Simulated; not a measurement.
# TaC2N2, a composed functional: a self-consistent calculation at fixed positions

Program: an electronic-structure code (development build), plane waves with its own PAW datasets. The system is an isolated atom, molecule or cluster in a periodic box.

## Input

Lengths are in Å, energies in eV and positions fractional. Keys for the starting density, mixing and convergence are left out.

```yaml
crystal:
  lattice:
    - [15.70337, 0.0, 0.0]
    - [0.0, 15.70337, 0.0]
    - [0.0, 0.0, 15.70337]
  atoms:
    - { symbol: Ta, position: [0.5, 0.5, 0.5], spin: 1.0 }
    - { symbol: C, position: [0.5, 0.5, 0.644747442] }
    - { symbol: "N", position: [0.5, 0.5, 0.718616935] }
    - { symbol: C, position: [0.5, 0.5, 0.355252558] }
    - { symbol: "N", position: [0.5, 0.5, 0.281383065] }
kpoints:
  mp_grid: { grid: [1, 1, 1], shift: [0, 0, 0] }
magnetization:
  spin_polarized: true
scf:
  occupations: { method: fermi_dirac }
hamiltonian:
  pseudopotentials: { kind: paw }
  xc: { exchange: pbe, correlation: pbe, exx: { coeff: 0.332 } }
basis:
  ecutwfc: 420
```

## Result

- Free energy: -11191.6161 eV per cell, -2238.3232 eV per atom (its zero depends on the PAW datasets)
- Energy extrapolated to zero smearing: -11191.6161 eV per cell
- Valence electrons: 31
- k-points at the start of the run: 1
- Spin: collinear
- Total spin moment of the cell: about 3.0 μB

Electrons near each atom are the smooth valence density's integral over a sphere (radii in Å: Ta 1.40, C 1.06, N 1.02). The spheres may overlap, only waves up to 11 Å⁻¹ are summed, and the values aren't ionic charges. The spin moments are the program's own, from other spheres that don't overlap.

| Atom | Electrons | Spin moment, μB |
|---|---|---|
| Ta 1 | 10.76 | 1.28 |
| C 2 | 4.66 | -0.01 |
| N 3 | 5.21 | 0.00 |
| C 4 | 4.66 | -0.01 |
| N 5 | 5.21 | 0.00 |

Long-wave Fourier components of the smooth valence density, as its integral over the cell times exp(-iG·r), in electrons:

| h k l | d, Å | Re | Im |
|---|---|---|---|
| 0 0 1 | 15.703 | -18.9 | 0.00 |
| 0 1 0 | 15.703 | -30.3 | 0.00 |
| 1 0 0 | 15.703 | -30.3 | 0.00 |
| 0 1 1 | 11.104 | 18.4 | 0.00 |
| 0 1 -1 | 11.104 | 18.4 | 0.00 |
| 1 0 1 | 11.104 | 18.4 | 0.00 |
| 1 0 -1 | 11.104 | 18.4 | 0.00 |
| 1 1 0 | 11.104 | 29.6 | 0.00 |
| 1 -1 0 | 11.104 | 29.6 | 0.00 |
| 1 1 1 | 9.066 | -18.0 | 0.00 |
| 1 1 -1 | 9.066 | -18.0 | 0.00 |
| 1 -1 1 | 9.066 | -18.0 | 0.00 |
| 1 -1 -1 | 9.066 | -18.0 | 0.00 |
| 0 0 2 | 7.852 | 0.18 | 0.00 |

This state isn't known to be the ground state.
